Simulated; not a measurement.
# I3CsGe, a composed functional: a self-consistent calculation at fixed positions

Program: an electronic-structure code (development build), plane waves with its own PAW datasets. The cell is strained, with displaced atoms. It was generated, and needn't be a real material.

## Input

Lengths are in Å, energies in eV and positions fractional. Keys for the starting density, mixing and convergence are left out.

```yaml
crystal:
  lattice:
    - [4.16494, 2.348362, 3.589002]
    - [-4.202073, 2.381595, 3.610208]
    - [0.010214, -4.678731, 3.564651]
  atoms:
    - { symbol: I, position: [0.4908, 0.027722, 0.480922] }
    - { symbol: I, position: [0.556206, 0.5631, 0.037881] }
    - { symbol: I, position: [0.971268, 0.455161, 0.501608] }
    - { symbol: Cs, position: [0.003407, 0.091878, 0.94245] }
    - { symbol: Ge, position: [0.530524, 0.485313, 0.570775] }
kpoints:
  mp_grid: { grid: [2, 2, 2], shift: [0, 0, 0] }
magnetization:
  spin_polarized: false
scf:
  occupations: { method: fermi_dirac }
hamiltonian:
  pseudopotentials: { kind: paw }
  xc:
    exchange: pbe
    correlation: pbe
    exx: { coeff: 0.275, omega: 0.102 }
basis:
  ecutwfc: 420
```

## Result

The hybrid ran on the mesh above. Its free energy and density were then corrected to a 3×3×3 mesh, by adding the change that a PBE run showed between the two meshes.

- Free energy: -32530.2788 eV per cell, -6506.0558 eV per atom (its zero depends on the PAW datasets)
- Valence electrons: 74
- k-points at the start of the run: 8
- Spin: not polarised

Electrons near each atom are the smooth valence density's integral over a sphere (radii in Å: I 1.40, Cs 1.40, Ge 1.40). The spheres may overlap, only waves up to 11 Å⁻¹ are summed, and the values aren't ionic charges.

| Atom | Electrons |
|---|---|
| I 1 | 15.10 |
| I 2 | 15.11 |
| I 3 | 15.18 |
| Cs 4 | 6.69 |
| Ge 5 | 12.51 |

Long-wave Fourier components of the smooth valence density, as its integral over the cell times exp(-iG·r), in electrons:

| h k l | d, Å | Re | Im |
|---|---|---|---|
| 0 1 0 | 6.021 | -20.0 | -5.67 |
| 1 0 0 | 5.968 | -19.6 | 9.09 |
| 0 0 1 | 5.868 | -20.0 | 2.51 |
| 0 1 1 | 4.302 | 4.46 | 6.91 |
| 1 1 0 | 4.296 | 0.33 | -17.0 |
| 1 0 1 | 4.296 | 2.96 | 2.34 |
| 1 -1 0 | 4.183 | 2.38 | -1.60 |
| 0 1 -1 | 4.109 | -0.18 | 11.1 |
| 1 0 -1 | 4.081 | 2.71 | -0.72 |
| 1 1 1 | 3.588 | 23.5 | -0.17 |
| 1 -1 1 | 3.413 | 27.3 | 10.2 |
| 1 -1 -1 | 3.400 | 26.7 | 2.44 |
| 1 1 -1 | 3.357 | 22.8 | -9.36 |
| 0 2 0 | 3.011 | 35.8 | -6.32 |

This state isn't known to be the ground state.
